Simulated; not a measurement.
# Li4Sn2Cu2, PBE: a self-consistent calculation at fixed positions

Program: an electronic-structure code (development build), plane waves with its own PAW datasets. The cell is strained, with displaced atoms. It was generated, and needn't be a real material.

## Input

Lengths are in Å, energies in eV and positions fractional. Keys for the starting density, mixing and convergence are left out.

```yaml
crystal:
  lattice:
    - [-3.221366, -0.005886, 3.13627]
    - [3.31102, -0.171312, 3.225925]
    - [-0.165426, 6.309176, -0.177199]
  atoms:
    - { symbol: Li, position: [0.043063, 0.950541, 0.448137] }
    - { symbol: Li, position: [0.506473, 0.436554, 0.977943] }
    - { symbol: Sn, position: [0.992626, 0.997399, 0.0331] }
    - { symbol: Sn, position: [0.516999, 0.548798, 0.539239] }
    - { symbol: Cu, position: [0.009778, 0.463524, 0.738224] }
    - { symbol: Cu, position: [0.424801, 0.045249, 0.262245] }
    - { symbol: Li, position: [0.078385, 0.5431, 0.291356] }
    - { symbol: Li, position: [0.450248, 0.967861, 0.744902] }
kpoints:
  mp_grid: { grid: [4, 4, 3], shift: [0.0, 0.0, 0.5] }
magnetization:
  spin_polarized: false
scf:
  occupations: { method: fermi_dirac }
  lower_state_search: "off"
hamiltonian:
  pseudopotentials: { kind: paw }
  xc: pbe
basis:
  ecutwfc: 420
```

## Result

- Free energy: -26118.2559 eV per cell, -3264.7820 eV per atom (its zero depends on the PAW datasets)
- Energy extrapolated to zero smearing: -26118.2192 eV per cell
- Valence electrons: 78
- k-points at the start of the run: 26
- Spin: not polarised

Electrons near each atom are the smooth valence density's integral over a sphere (radii in Å: Li 1.40, Sn 1.40, Cu 1.40). The spheres may overlap, only waves up to 11 Å⁻¹ are summed, and the values aren't ionic charges.

| Atom | Electrons |
|---|---|
| Li 1 | 3.06 |
| Li 2 | 2.71 |
| Sn 3 | 12.33 |
| Sn 4 | 12.42 |
| Cu 5 | 18.40 |
| Cu 6 | 18.54 |
| Li 7 | 2.91 |
| Li 8 | 2.98 |

Long-wave Fourier components of the smooth valence density, as the integral over the cell of the density times exp(-iG·r), in electrons:

| h k l | d, Å | Re | Im |
|---|---|---|---|
| 0 0 1 | 6.296 | -3.23 | 0.07 |
| 0 1 0 | 4.611 | 0.37 | -4.19 |
| 1 0 0 | 4.494 | 1.61 | -9.37 |
| 0 1 -1 | 3.861 | 16.4 | 28.4 |
| 1 0 -1 | 3.665 | 21.0 | -19.8 |
| 1 0 1 | 3.651 | 7.14 | 21.7 |
| 0 1 1 | 3.593 | 13.5 | -34.9 |
| 1 -1 0 | 3.262 | -8.57 | -5.74 |
| 1 1 0 | 3.177 | -12.3 | -7.11 |
| 0 0 2 | 3.148 | -14.4 | -4.84 |
| 1 -1 1 | 2.958 | -11.3 | -4.25 |
| 1 1 -1 | 2.901 | 0.56 | 4.83 |
| 1 -1 -1 | 2.839 | 16.5 | 2.63 |
| 1 1 1 | 2.776 | 5.61 | 3.50 |

This state isn't known to be the ground state.
